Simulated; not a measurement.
# C2H4, a composed functional: a self-consistent calculation at fixed positions

Program: an electronic-structure code (development build), plane waves with its own PAW datasets. The system is an isolated atom, molecule or cluster in a periodic box.

## Input

Lengths are in Å, energies in eV and positions fractional. Keys for the starting density, mixing and convergence are left out.

```yaml
crystal:
  lattice:
    - [12.342113, 0.0, 0.0]
    - [0.0, 9.865898, 0.0]
    - [0.0, 0.0, 12.371357]
  atoms:
    - { symbol: C, position: [0.54415569, 0.455210992, 0.52768505], spin: 1.0 }
    - { symbol: C, position: [0.457428446, 0.544789008, 0.471290726], spin: 1.0 }
    - { symbol: H, position: [0.621574373, 0.482805564, 0.498115023] }
    - { symbol: H, position: [0.538568794, 0.475412791, 0.613161133] }
    - { symbol: H, position: [0.378425627, 0.508231671, 0.492239589] }
    - { symbol: H, position: [0.467247454, 0.535696856, 0.386838867] }
kpoints:
  mp_grid: { grid: [1, 1, 1], shift: [0, 0, 0] }
magnetization:
  spin_polarized: true
scf:
  occupations: { method: fermi_dirac }
hamiltonian:
  pseudopotentials: { kind: paw }
  xc: { preset: r2scan0, exx: 0.093 }
basis:
  ecutwfc: 500
```

## Result

- Free energy: -564.5762 eV per cell, -94.0960 eV per atom (its zero depends on the PAW datasets)
- Valence electrons: 12
- k-points at the start of the run: 1
- Spin: collinear
- Total spin moment of the cell: about 0.0 μB

Electrons near each atom are the smooth valence density's integral over a sphere (radii in Å: C 1.06, H 0.66). The spheres may overlap, only waves up to 11 Å⁻¹ are summed, and the values aren't ionic charges. The spin moments are the program's own, from other spheres that don't overlap.

| Atom | Electrons | Spin moment, μB |
|---|---|---|
| C 1 | 4.22 | 0.10 |
| C 2 | 4.23 | -0.10 |
| H 3 | 0.92 | 0.00 |
| H 4 | 0.89 | 0.00 |
| H 5 | 0.90 | 0.00 |
| H 6 | 0.92 | 0.00 |

Long-wave Fourier components of the smooth valence density, as its integral over the cell times exp(-iG·r), in electrons:

| h k l | d, Å | Re | Im |
|---|---|---|---|
| 0 0 1 | 12.371 | -11.1 | -0.08 |
| 1 0 0 | 12.342 | -10.8 | 0.07 |
| 0 1 0 | 9.866 | -11.0 | 0.01 |
| 1 0 1 | 8.738 | 9.27 | 0.01 |
| 1 0 -1 | 8.738 | 10.6 | -0.13 |
| 0 1 1 | 7.713 | 10.8 | 0.07 |
| 0 1 -1 | 7.713 | 9.59 | -0.06 |
| 1 1 0 | 7.706 | 10.7 | -0.09 |
| 1 -1 0 | 7.706 | 9.17 | -0.04 |
| 1 1 1 | 6.541 | -9.75 | 0.00 |
| 1 1 -1 | 6.541 | -9.86 | 0.13 |
| 1 -1 1 | 6.541 | -7.27 | -0.01 |
| 1 -1 -1 | 6.541 | -9.57 | 0.10 |
| 0 0 2 | 6.186 | 8.71 | 0.14 |

This state isn't known to be the ground state.
